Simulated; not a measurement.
# Co4Dy4Al2, PBE: a self-consistent calculation at fixed positions

Program: an electronic-structure code (development build), plane waves with its own PAW datasets. The cell is a known structure type with other elements put in, at an estimated volume. It was generated, and needn't be a real material.

## Input

Lengths are in Å, energies in eV and positions fractional. Keys for the starting density, mixing and convergence are left out.

```yaml
crystal:
  lattice:
    - [4.70916654, 2.75286293, 0.0]
    - [4.70916654, -2.75286293, 0.0]
    - [1.82807981, 0.0, -7.39247447]
  atoms:
    - { symbol: Co, position: [0.28106, 0.99858, 0.99405], spin: 3.0 }
    - { symbol: Co, position: [0.00142, 0.71894, 0.50595], spin: 3.0 }
    - { symbol: Co, position: [0.71894, 0.00142, 0.00595], spin: 3.0 }
    - { symbol: Co, position: [0.99858, 0.28106, 0.49405], spin: 3.0 }
    - { symbol: Dy, position: [0.50019, 0.20831, 0.64571], spin: 5.0 }
    - { symbol: Dy, position: [0.79169, 0.49981, 0.85429], spin: 5.0 }
    - { symbol: Dy, position: [0.49981, 0.79169, 0.35429], spin: 5.0 }
    - { symbol: Dy, position: [0.20831, 0.50019, 0.14571], spin: 5.0 }
    - { symbol: Al, position: [0.1252, 0.8748, 0.75] }
    - { symbol: Al, position: [0.8748, 0.1252, 0.25] }
kpoints:
  mp_grid: { grid: [4, 4, 3], shift: [0.5, 0.5, 0.0] }
magnetization:
  spin_polarized: true
scf:
  occupations: { method: gaussian, width: 0.1409 }
hamiltonian:
  pseudopotentials: { kind: paw }
  xc: pbe
basis:
  ecutwfc: 420
```

## Result

- Free energy: -64004.1888 eV per cell, -6400.4189 eV per atom (its zero depends on the PAW datasets)
- Energy extrapolated to zero smearing: -64004.0268 eV per cell
- Valence electrons: 154
- k-points at the start of the run: 16
- Spin: collinear
- Total spin moment of the cell: about 20.1 μB

Electrons near each atom are the smooth valence density's integral over a sphere (radii in Å: Co 1.39, Dy 1.40, Al 1.40). The spheres may overlap, only waves up to 11 Å⁻¹ are summed, and the values aren't ionic charges. The spin moments are the program's own, from other spheres that don't overlap.

| Atom | Electrons | Spin moment, μB |
|---|---|---|
| Co 1 | 16.69 | 0.34 |
| Co 2 | 16.69 | 0.34 |
| Co 3 | 16.69 | 0.34 |
| Co 4 | 16.69 | 0.34 |
| Dy 5 | 17.84 | 4.70 |
| Dy 6 | 17.84 | 4.70 |
| Dy 7 | 17.84 | 4.70 |
| Dy 8 | 17.84 | 4.70 |
| Al 9 | 2.28 | -0.02 |
| Al 10 | 2.28 | -0.02 |

Long-wave Fourier components of the smooth valence density, as its integral over the cell times exp(-iG·r), in electrons:

| h k l | d, Å | Re | Im |
|---|---|---|---|
| 0 1 0 | 4.717 | 2.65 | 0.00 |
| 1 0 0 | 4.717 | 2.65 | 0.00 |
| 1 1 0 | 4.572 | -24.3 | 0.00 |
| 0 1 1 | 4.220 | 31.7 | 0.00 |
| 1 0 1 | 4.220 | -31.7 | 0.00 |
| 0 1 -1 | 3.770 | -8.52 | 0.00 |
| 1 0 -1 | 3.770 | 8.52 | 0.00 |
| 0 0 2 | 3.696 | 38.5 | 0.00 |
| 1 1 2 | 3.286 | 46.2 | 0.00 |
| 0 1 2 | 3.102 | 2.54 | 0.00 |
| 1 0 2 | 3.102 | 2.54 | 0.00 |
| 1 -1 0 | 2.753 | -22.0 | 0.00 |
| 0 1 -2 | 2.749 | 43.5 | 0.00 |
| 1 0 -2 | 2.749 | 43.5 | 0.00 |

This state isn't known to be the ground state. An open f shell has many self-consistent states, and a run often ends in a higher one.
